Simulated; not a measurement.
# Cr2N2, r2SCAN: a self-consistent calculation at fixed positions

Program: an electronic-structure code (development build), plane waves with its own PAW datasets. The cell is a known structure type with other elements put in, at an estimated volume. It was generated, and needn't be a real material.

## Input

Lengths are in Å, energies in eV and positions fractional. Keys for the starting density, mixing and convergence are left out.

```yaml
crystal:
  lattice:
    - [2.982645, 0.0, 0.0]
    - [-1.491323, 2.583048, 0.0]
    - [0.0, 0.0, 4.776069]
  atoms:
    - { symbol: Cr, position: [0.66667, 0.33333, 0.0] }
    - { symbol: Cr, position: [0.33334, 0.66667, 0.5] }
    - { symbol: "N", position: [0.66667, 0.33333, 0.382] }
    - { symbol: "N", position: [0.33334, 0.66667, 0.882] }
kpoints:
  mp_grid: { grid: [7, 7, 4], shift: [0.0, 0.0, 0.0] }
magnetization:
  spin_polarized: false
scf:
  occupations: { method: gaussian, width: 0.0846 }
  lower_state_search: "off"
hamiltonian:
  pseudopotentials: { kind: paw }
  xc: r2scan
basis:
  ecutwfc: 500
```

## Result

- Free energy: -7535.6522 eV per cell, -1883.9130 eV per atom (its zero depends on the PAW datasets)
- Energy extrapolated to zero smearing: -7535.6427 eV per cell
- Valence electrons: 38
- k-points at the start of the run: 24
- Spin: not polarised

Electrons near each atom are the smooth valence density's integral over a sphere (radii in Å: Cr 1.40, N 1.02). The spheres may overlap, only waves up to 11 Å⁻¹ are summed, and the values aren't ionic charges.

| Atom | Electrons |
|---|---|
| Cr 1 | 15.14 |
| Cr 2 | 15.14 |
| N 3 | 5.36 |
| N 4 | 5.36 |

Long-wave Fourier components of the smooth valence density, as the integral over the cell of the density times exp(-iG·r), in electrons:

| h k l | d, Å | Re | Im |
|---|---|---|---|
| 0 1 0 | 2.583 | -11.4 | 0.00 |
| 1 0 0 | 2.583 | -11.4 | 0.00 |
| 1 -1 0 | 2.583 | -11.4 | 0.00 |
| 0 0 2 | 2.388 | 16.3 | 5.50 |
| 0 1 1 | 2.272 | -3.04 | -9.75 |
| 0 1 -1 | 2.272 | 3.04 | -9.75 |
| 1 0 1 | 2.272 | 3.04 | 9.75 |
| 1 0 -1 | 2.272 | -3.04 | 9.75 |
| 1 -1 1 | 2.272 | -3.04 | -9.75 |
| 1 -1 -1 | 2.272 | 3.04 | -9.75 |
| 0 1 2 | 1.754 | -5.82 | -1.58 |
| 0 1 -2 | 1.754 | -5.82 | 1.58 |
| 1 0 2 | 1.754 | -5.82 | -1.58 |
| 1 0 -2 | 1.754 | -5.82 | 1.58 |

This state isn't known to be the ground state. Spin polarisation was switched off, and a magnetic state may lie much lower.
